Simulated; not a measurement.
# Ce4Si8Rh4, PBE: a self-consistent calculation at fixed positions

Program: an electronic-structure code (development build), plane waves with its own PAW datasets. The cell is a known structure type with other elements put in, at an estimated volume. It was generated, and needn't be a real material.

## Input

Lengths are in Å, energies in eV and positions fractional. Keys for the starting density, mixing and convergence are left out.

```yaml
crystal:
  lattice:
    - [6.658295, 0.0, 0.0]
    - [0.0, 4.259319, 0.0]
    - [0.0, 0.0, 10.071041]
  atoms:
    - { symbol: Ce, position: [0.2385, 0.25, 0.3181] }
    - { symbol: Ce, position: [0.2615, 0.75, 0.8181] }
    - { symbol: Ce, position: [0.7385, 0.25, 0.1819] }
    - { symbol: Ce, position: [0.7615, 0.75, 0.6819] }
    - { symbol: Si, position: [0.2318, 0.25, 0.0282] }
    - { symbol: Si, position: [0.2682, 0.75, 0.5282] }
    - { symbol: Si, position: [0.7318, 0.25, 0.4718] }
    - { symbol: Si, position: [0.7682, 0.75, 0.9718] }
    - { symbol: Rh, position: [0.5832, 0.25, 0.9008] }
    - { symbol: Rh, position: [0.9168, 0.75, 0.4008] }
    - { symbol: Rh, position: [0.0832, 0.25, 0.5992] }
    - { symbol: Rh, position: [0.4168, 0.75, 0.0992] }
    - { symbol: Si, position: [0.9573, 0.25, 0.8413] }
    - { symbol: Si, position: [0.5427, 0.75, 0.3413] }
    - { symbol: Si, position: [0.4573, 0.25, 0.6587] }
    - { symbol: Si, position: [0.0427, 0.75, 0.1587] }
kpoints:
  mp_grid: { grid: [3, 4, 2], shift: [0.5, 0.5, 0.0] }
magnetization:
  spin_polarized: false
scf:
  occupations: { method: fermi_dirac }
  lower_state_search: "off"
hamiltonian:
  pseudopotentials: { kind: paw }
  xc: pbe
basis:
  ecutwfc: 420
```

## Result

- Free energy: -57012.4670 eV per cell, -3563.2792 eV per atom (its zero depends on the PAW datasets)
- Energy extrapolated to zero smearing: -57012.1183 eV per cell
- Valence electrons: 148
- k-points at the start of the run: 8
- Spin: not polarised

Electrons near each atom are the smooth valence density's integral over a sphere (radii in Å: Ce 1.40, Si 1.40, Rh 1.40). The spheres may overlap, only waves up to 11 Å⁻¹ are summed, and the values aren't ionic charges.

| Atom | Electrons |
|---|---|
| Ce 1 | 9.48 |
| Ce 2 | 9.48 |
| Ce 3 | 9.48 |
| Ce 4 | 9.48 |
| Si 5 | 3.41 |
| Si 6 | 3.41 |
| Si 7 | 3.41 |
| Si 8 | 3.41 |
| Rh 9 | 16.37 |
| Rh 10 | 16.37 |
| Rh 11 | 16.37 |
| Rh 12 | 16.37 |
| Si 13 | 3.44 |
| Si 14 | 3.44 |
| Si 15 | 3.44 |
| Si 16 | 3.44 |

Long-wave Fourier components of the smooth valence density, as the integral over the cell of the density times exp(-iG·r), in electrons:

| h k l | d, Å | Re | Im |
|---|---|---|---|
| 1 0 1 | 5.554 | -35.5 | 0.00 |
| 1 0 -1 | 5.554 | -35.5 | 0.00 |
| 0 0 2 | 5.035 | 1.65 | 0.00 |
| 1 0 2 | 4.016 | -8.76 | 0.00 |
| 1 0 -2 | 4.016 | 8.76 | 0.00 |
| 0 1 1 | 3.923 | 10.9 | 0.00 |
| 0 1 -1 | 3.923 | -10.9 | 0.00 |
| 1 1 1 | 3.380 | 23.3 | 0.00 |
| 1 1 -1 | 3.380 | 23.3 | 0.00 |
| 1 -1 1 | 3.380 | -23.3 | 0.00 |
| 1 -1 -1 | 3.380 | -23.3 | 0.00 |
| 2 0 0 | 3.329 | 1.37 | 0.00 |
| 2 0 1 | 3.161 | 17.7 | 0.00 |
| 2 0 -1 | 3.161 | -17.7 | 0.00 |

This state isn't known to be the ground state. Spin polarisation was switched off, and a magnetic state may lie much lower.
